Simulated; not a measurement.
# Mn3O6, r2SCAN: a self-consistent calculation at fixed positions

Program: an electronic-structure code (development build), plane waves with its own PAW datasets. The system is an isolated atom, molecule or cluster in a periodic box.

## Input

Lengths are in Å, energies in eV and positions fractional. Keys for the starting density, mixing and convergence are left out.

```yaml
crystal:
  lattice:
    - [16.288757, 0.0, 0.0]
    - [0.0, 16.288757, 0.0]
    - [0.0, 0.0, 16.288757]
  atoms:
    - { symbol: Mn, position: [0.330160996, 0.5, 0.5] }
    - { symbol: O, position: [0.492187406, 0.5, 0.368960749] }
    - { symbol: O, position: [0.415080498, 0.422893092, 0.493968905] }
    - { symbol: O, position: [0.415080498, 0.577106908, 0.493968905] }
    - { symbol: O, position: [0.507812594, 0.5, 0.631039251] }
    - { symbol: Mn, position: [0.669839004, 0.5, 0.5] }
    - { symbol: Mn, position: [0.5, 0.5, 0.5] }
    - { symbol: O, position: [0.584919502, 0.577106908, 0.506031095] }
    - { symbol: O, position: [0.584919502, 0.422893092, 0.506031095] }
kpoints:
  mp_grid: { grid: [1, 1, 1], shift: [0.0, 0.0, 0.0] }
magnetization:
  spin_polarized: false
scf:
  occupations: { method: cold, width: 0.0519 }
  lower_state_search: "off"
hamiltonian:
  pseudopotentials: { kind: paw }
  xc: r2scan
total_charge: -1
basis:
  ecutwfc: 500
```

## Result

- Free energy: -15103.9273 eV per cell, -1678.2141 eV per atom (its zero depends on the PAW datasets)
- Energy extrapolated to zero smearing: -15103.9298 eV per cell
- Valence electrons: 82
- k-points at the start of the run: 1
- Spin: not polarised

Electrons near each atom are the smooth valence density's integral over a sphere (radii in Å: Mn 1.40, O 0.95). The spheres may overlap, only waves up to 11 Å⁻¹ are summed, and the values aren't ionic charges.

| Atom | Electrons |
|---|---|
| Mn 1 | 14.50 |
| O 2 | 5.31 |
| O 3 | 5.56 |
| O 4 | 5.56 |
| O 5 | 5.31 |
| Mn 6 | 14.50 |
| Mn 7 | 15.51 |
| O 8 | 5.56 |
| O 9 | 5.56 |

Long-wave Fourier components of the smooth valence density, as its integral over the cell times exp(-iG·r), in electrons:

| h k l | d, Å | Re | Im |
|---|---|---|---|
| 0 0 1 | 16.289 | -76.6 | 0.00 |
| 0 1 0 | 16.289 | -77.9 | 0.00 |
| 1 0 0 | 16.289 | -62.4 | 0.00 |
| 0 1 1 | 11.518 | 72.7 | 0.00 |
| 0 1 -1 | 11.518 | 72.7 | 0.00 |
| 1 0 1 | 11.518 | 56.6 | 0.00 |
| 1 0 -1 | 11.518 | 58.4 | 0.00 |
| 1 1 0 | 11.518 | 59.0 | 0.00 |
| 1 -1 0 | 11.518 | 59.0 | 0.00 |
| 1 1 1 | 9.404 | -53.4 | 0.00 |
| 1 1 -1 | 9.404 | -55.1 | 0.00 |
| 1 -1 1 | 9.404 | -53.4 | 0.00 |
| 1 -1 -1 | 9.404 | -55.1 | 0.00 |
| 0 0 2 | 8.144 | 64.1 | 0.00 |

This state isn't known to be the ground state.
